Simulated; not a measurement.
# Er2Rh4, a composed functional: a self-consistent calculation at fixed positions

Program: an electronic-structure code (development build), plane waves with its own PAW datasets. The cell is a known structure type with other elements put in, at an estimated volume. It was generated, and needn't be a real material.

## Input

Lengths are in Å, energies in eV and positions fractional. Keys for the starting density, mixing and convergence are left out.

```yaml
crystal:
  lattice:
    - [0.0, 3.856975, 3.856975]
    - [3.856975, 0.0, 3.856975]
    - [3.856975, 3.856975, 0.0]
  atoms:
    - { symbol: Er, position: [0.125, 0.125, 0.125] }
    - { symbol: Er, position: [0.875, 0.875, 0.875] }
    - { symbol: Rh, position: [0.5, 0.5, 0.5] }
    - { symbol: Rh, position: [0.0, 0.5, 0.5] }
    - { symbol: Rh, position: [0.5, 0.5, 0.0] }
    - { symbol: Rh, position: [0.5, 0.0, 0.5] }
kpoints:
  mp_grid: { grid: [2, 2, 2], shift: [0, 0, 0] }
magnetization:
  spin_polarized: false
scf:
  occupations: { method: fermi_dirac, width: 0.0121 }
hamiltonian:
  pseudopotentials: { kind: paw }
  xc: { exchange: pbe, correlation: pbe, exx: { coeff: 0.389 } }
basis:
  ecutwfc: 420
```

## Result

The hybrid ran on the mesh above. Its free energy and density were then corrected to a 4×4×4 mesh, by adding the change that a PBE run showed between the two meshes.

- Free energy: -49783.7576 eV per cell, -8297.2929 eV per atom (its zero depends on the PAW datasets)
- Valence electrons: 112
- Spin: not polarised

Electrons near each atom are the smooth valence density's integral over a sphere (radii in Å: Er 1.40, Rh 1.40). The spheres may overlap, only waves up to 11 Å⁻¹ are summed, and the values aren't ionic charges.

| Atom | Electrons |
|---|---|
| Er 1 | 20.09 |
| Er 2 | 20.09 |
| Rh 3 | 16.24 |
| Rh 4 | 16.28 |
| Rh 5 | 16.25 |
| Rh 6 | 16.25 |

Long-wave Fourier components of the smooth valence density, as its integral over the cell times exp(-iG·r), in electrons:

| h k l | d, Å | Re | Im |
|---|---|---|---|
| 0 0 1 | 4.454 | -2.19 | 0.00 |
| 0 1 0 | 4.454 | -2.19 | 0.00 |
| 1 0 0 | 4.454 | -2.15 | 0.00 |
| 1 1 1 | 4.454 | 2.20 | 0.00 |
| 1 0 1 | 3.857 | -0.04 | 0.00 |
| 1 1 0 | 3.857 | -0.04 | 0.00 |
| 0 1 -1 | 2.727 | 27.3 | 0.00 |
| 1 0 -1 | 2.727 | 27.3 | 0.00 |
| 1 1 2 | 2.727 | -27.3 | 0.00 |
| 1 2 1 | 2.727 | -27.3 | 0.00 |
| 1 -1 0 | 2.727 | 27.3 | 0.00 |
| 2 1 1 | 2.727 | -27.3 | 0.00 |
| 0 1 2 | 2.326 | -33.8 | 0.00 |
| 0 2 1 | 2.326 | -33.8 | 0.00 |

This state isn't known to be the ground state.
